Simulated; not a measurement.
# H12B4, a composed functional: a self-consistent calculation at fixed positions

Program: an electronic-structure code (development build), plane waves with its own PAW datasets. The cell is a crystal's, with a point defect. It was generated, and needn't be a real material.

## Input

Lengths are in Å, energies in eV and positions fractional. Keys for the starting density, mixing and convergence are left out.

```yaml
crystal:
  lattice:
    - [4.411731, -0.211119, 0.016937]
    - [-0.311609, 5.994358, -0.090295]
    - [-1.512343, -0.003617, 5.638943]
  atoms:
    - { symbol: H, position: [0.216555, 0.513209, 0.802344] }
    - { symbol: H, position: [0.288688, 0.010401, 0.702025] }
    - { symbol: H, position: [0.777744, 0.497229, 0.182921] }
    - { symbol: H, position: [0.719091, 0.994, 0.311705] }
    - { symbol: H, position: [0.111991, 0.375062, 0.48573] }
    - { symbol: H, position: [0.376933, 0.880842, 0.030394] }
    - { symbol: H, position: [0.860692, 0.61681, 0.512896] }
    - { symbol: H, position: [0.624972, 0.128664, 0.974009] }
    - { symbol: B, position: [0.79381, 0.371024, 0.673034] }
    - { symbol: H, position: [0.712987, 0.856648, 0.835274] }
    - { symbol: H, position: [0.195624, 0.64743, 0.340625] }
    - { symbol: H, position: [0.28804, 0.147653, 0.172794] }
    - { symbol: B, position: [0.98895, 0.473475, 0.637352] }
    - { symbol: B, position: [0.487882, 0.959134, 0.847898] }
    - { symbol: H, position: [0.994019, 0.543343, 0.350262] }
    - { symbol: B, position: [0.500708, 0.049558, 0.15676] }
kpoints:
  mp_grid: { grid: [4, 3, 3], shift: [0.0, 0.5, 0.0] }
magnetization:
  spin_polarized: false
scf:
  occupations: { method: methfessel_paxton, width: 0.0469 }
  lower_state_search: "off"
hamiltonian:
  pseudopotentials: { kind: paw }
  xc: { exchange: r2scan, correlation: pbe }
total_charge: 1
basis:
  ecutwfc: 500
```

## Result

- Free energy: -799.5507 eV per cell, -49.9719 eV per atom (its zero depends on the PAW datasets)
- Energy extrapolated to zero smearing: -799.5509 eV per cell
- Valence electrons: 23
- k-points at the start of the run: 19
- Spin: not polarised

Electrons near each atom are the smooth valence density's integral over a sphere (radii in Å: H 0.66, B 1.15). The spheres may overlap, only waves up to 11 Å⁻¹ are summed, and the values aren't ionic charges.

| Atom | Electrons |
|---|---|
| H 1 | 0.68 |
| H 2 | 0.84 |
| H 3 | 0.48 |
| H 4 | 0.77 |
| H 5 | 0.62 |
| H 6 | 0.82 |
| H 7 | 0.70 |
| H 8 | 0.80 |
| B 9 | 3.07 |
| H 10 | 0.75 |
| H 11 | 0.50 |
| H 12 | 0.80 |
| B 13 | 4.37 |
| B 14 | 3.46 |
| H 15 | 0.65 |
| B 16 | 3.40 |

Long-wave Fourier components of the smooth valence density, as its integral over the cell times exp(-iG·r), in electrons:

| h k l | d, Å | Re | Im |
|---|---|---|---|
| 0 1 0 | 5.971 | 0.62 | -1.32 |
| 0 0 1 | 5.643 | 0.07 | 2.51 |
| 1 0 0 | 4.248 | -0.66 | 1.20 |
| 0 1 -1 | 4.160 | 6.23 | 2.25 |
| 0 1 1 | 4.045 | 6.17 | -1.42 |
| 1 0 -1 | 3.909 | -5.50 | -1.98 |
| 1 -1 0 | 3.644 | -9.06 | -0.72 |
| 1 -1 -1 | 3.391 | 0.89 | 1.57 |
| 1 1 0 | 3.304 | -7.96 | -1.20 |
| 1 1 -1 | 3.163 | -2.29 | 1.23 |
| 1 0 1 | 3.040 | -5.40 | 0.50 |
| 0 2 0 | 2.985 | 6.66 | 0.63 |
| 0 0 2 | 2.821 | -2.45 | -1.36 |
| 1 -1 1 | 2.812 | -0.82 | -1.23 |

This state isn't known to be the ground state.
